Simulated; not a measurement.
# Ni2Cl4, PBE: a self-consistent calculation at fixed positions

Program: an electronic-structure code (development build), plane waves with its own PAW datasets. The cell is a known structure type with other elements put in, at an estimated volume. It was generated, and needn't be a real material.

## Input

Lengths are in Å, energies in eV and positions fractional. Keys for the starting density, mixing and convergence are left out.

```yaml
crystal:
  lattice:
    - [5.72479483, 0.0, 0.0]
    - [0.0, 5.72479483, 0.0]
    - [0.0, 0.0, 3.76320348]
  atoms:
    - { symbol: Ni, position: [0.0, 0.0, 0.0], spin: 2.0 }
    - { symbol: Ni, position: [0.5, 0.5, 0.5], spin: -2.0 }
    - { symbol: Cl, position: [0.304, 0.304, 0.0] }
    - { symbol: Cl, position: [0.696, 0.696, 0.0] }
    - { symbol: Cl, position: [0.804, 0.196, 0.5] }
    - { symbol: Cl, position: [0.196, 0.804, 0.5] }
kpoints:
  mp_grid: { grid: [3, 3, 5], shift: [0.5, 0.5, 0.5] }
magnetization:
  spin_polarized: true
scf:
  occupations: { method: fermi_dirac, width: 0.0714 }
hamiltonian:
  pseudopotentials: { kind: paw }
  xc: pbe
basis:
  ecutwfc: 420
```

## Result

- Free energy: -16000.6854 eV per cell, -2666.7809 eV per atom (its zero depends on the PAW datasets)
- Energy extrapolated to zero smearing: -16000.6848 eV per cell
- Valence electrons: 64
- k-points at the start of the run: 12
- Spin: collinear
- Total spin moment of the cell: about 0.0 μB

Electrons near each atom are the smooth valence density's integral over a sphere (radii in Å: Ni 1.38, Cl 1.28). The spheres may overlap, only waves up to 11 Å⁻¹ are summed, and the values aren't ionic charges. The spin moments are the program's own, from other spheres that don't overlap.

| Atom | Electrons | Spin moment, μB |
|---|---|---|
| Ni 1 | 17.14 | 1.40 |
| Ni 2 | 17.14 | -1.40 |
| Cl 3 | 6.21 | -0.06 |
| Cl 4 | 6.21 | -0.06 |
| Cl 5 | 6.21 | 0.06 |
| Cl 6 | 6.21 | 0.06 |

Long-wave Fourier components of the smooth valence density, as its integral over the cell times exp(-iG·r), in electrons:

| h k l | d, Å | Re | Im |
|---|---|---|---|
| 1 1 0 | 4.048 | 32.0 | 0.00 |
| 1 -1 0 | 4.048 | 32.0 | 0.00 |
| 0 1 1 | 3.145 | 22.5 | 0.00 |
| 0 1 -1 | 3.145 | 22.5 | 0.00 |
| 1 0 1 | 3.145 | 22.5 | 0.00 |
| 1 0 -1 | 3.145 | 22.5 | 0.00 |
| 0 2 0 | 2.862 | 16.3 | 0.00 |
| 2 0 0 | 2.862 | 16.3 | 0.00 |
| 1 1 1 | 2.756 | -10.9 | 0.00 |
| 1 1 -1 | 2.756 | -10.9 | 0.00 |
| 1 -1 1 | 2.756 | 10.9 | 0.00 |
| 1 -1 -1 | 2.756 | 10.9 | 0.00 |
| 1 2 0 | 2.560 | 6.37 | 0.00 |
| 1 -2 0 | 2.560 | -6.37 | 0.00 |

This state isn't known to be the ground state.
